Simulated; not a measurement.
# Y2Pd4Si4, a composed functional: a self-consistent calculation at fixed positions

Program: an electronic-structure code (development build), plane waves with its own PAW datasets. The cell is strained, with displaced atoms. It was generated, and needn't be a real material.

## Input

Lengths are in Å, energies in eV and positions fractional. Keys for the starting density, mixing and convergence are left out.

```yaml
crystal:
  lattice:
    - [-2.103043, 1.853501, 4.839617]
    - [4.106849, 0.02261, -0.051068]
    - [2.148262, 6.109214, -5.050641]
  atoms:
    - { symbol: "Y", position: [0.007262, 0.999953, 0.002543] }
    - { symbol: "Y", position: [0.488937, 0.003701, 0.504098] }
    - { symbol: Pd, position: [0.127628, 0.287866, 0.624327] }
    - { symbol: Pd, position: [0.617482, 0.240797, 0.118639] }
    - { symbol: Pd, position: [0.390836, 0.749002, 0.876571] }
    - { symbol: Pd, position: [0.861138, 0.750847, 0.361704] }
    - { symbol: Si, position: [0.074894, 0.386721, 0.313113] }
    - { symbol: Si, position: [0.573563, 0.353055, 0.81622] }
    - { symbol: Si, position: [0.449679, 0.659838, 0.185442] }
    - { symbol: Si, position: [0.951694, 0.616258, 0.690439] }
kpoints:
  mp_grid: { grid: [4, 5, 3], shift: [0.5, 0.0, 0.5] }
magnetization:
  spin_polarized: false
scf:
  occupations: { method: fermi_dirac }
  lower_state_search: "off"
hamiltonian:
  pseudopotentials: { kind: paw }
  xc: { exchange: { rpw86: 0.52, b88: 0.48 }, correlation: pbe }
basis:
  ecutwfc: 420
```

## Result

- Free energy: -38349.4190 eV per cell, -3834.9419 eV per atom (its zero depends on the PAW datasets)
- Energy extrapolated to zero smearing: -38349.3431 eV per cell
- Valence electrons: 110
- k-points at the start of the run: 30
- Spin: not polarised

Electrons near each atom are the smooth valence density's integral over a sphere (radii in Å: Y 1.40, Pd 1.40, Si 1.40). The spheres may overlap, only waves up to 11 Å⁻¹ are summed, and the values aren't ionic charges.

| Atom | Electrons |
|---|---|
| Y 1 | 8.94 |
| Y 2 | 8.92 |
| Pd 3 | 17.81 |
| Pd 4 | 17.86 |
| Pd 5 | 17.86 |
| Pd 6 | 17.82 |
| Si 7 | 3.87 |
| Si 8 | 4.02 |
| Si 9 | 4.29 |
| Si 10 | 3.99 |

Long-wave Fourier components of the smooth valence density, as its integral over the cell times exp(-iG·r), in electrons:

| h k l | d, Å | Re | Im |
|---|---|---|---|
| 0 0 1 | 7.500 | 1.71 | -0.52 |
| 1 0 0 | 4.901 | -2.64 | 0.34 |
| 1 0 -1 | 4.861 | -44.4 | 2.02 |
| 1 -1 -1 | 3.816 | 11.3 | 1.11 |
| 0 0 2 | 3.750 | 7.28 | -0.61 |
| 0 1 0 | 3.749 | 5.94 | 0.36 |
| 1 0 1 | 3.615 | 7.74 | 0.52 |
| 0 1 1 | 3.571 | 4.31 | -2.33 |
| 1 -1 0 | 3.570 | -1.27 | 2.98 |
| 1 0 -2 | 3.568 | -0.07 | -0.79 |
| 1 -1 -2 | 3.254 | -2.13 | -3.92 |
| 0 1 -1 | 3.172 | 1.38 | 3.09 |
| 0 1 2 | 2.871 | -30.7 | -1.36 |
| 1 -1 1 | 2.842 | -30.7 | -3.75 |

This state isn't known to be the ground state.
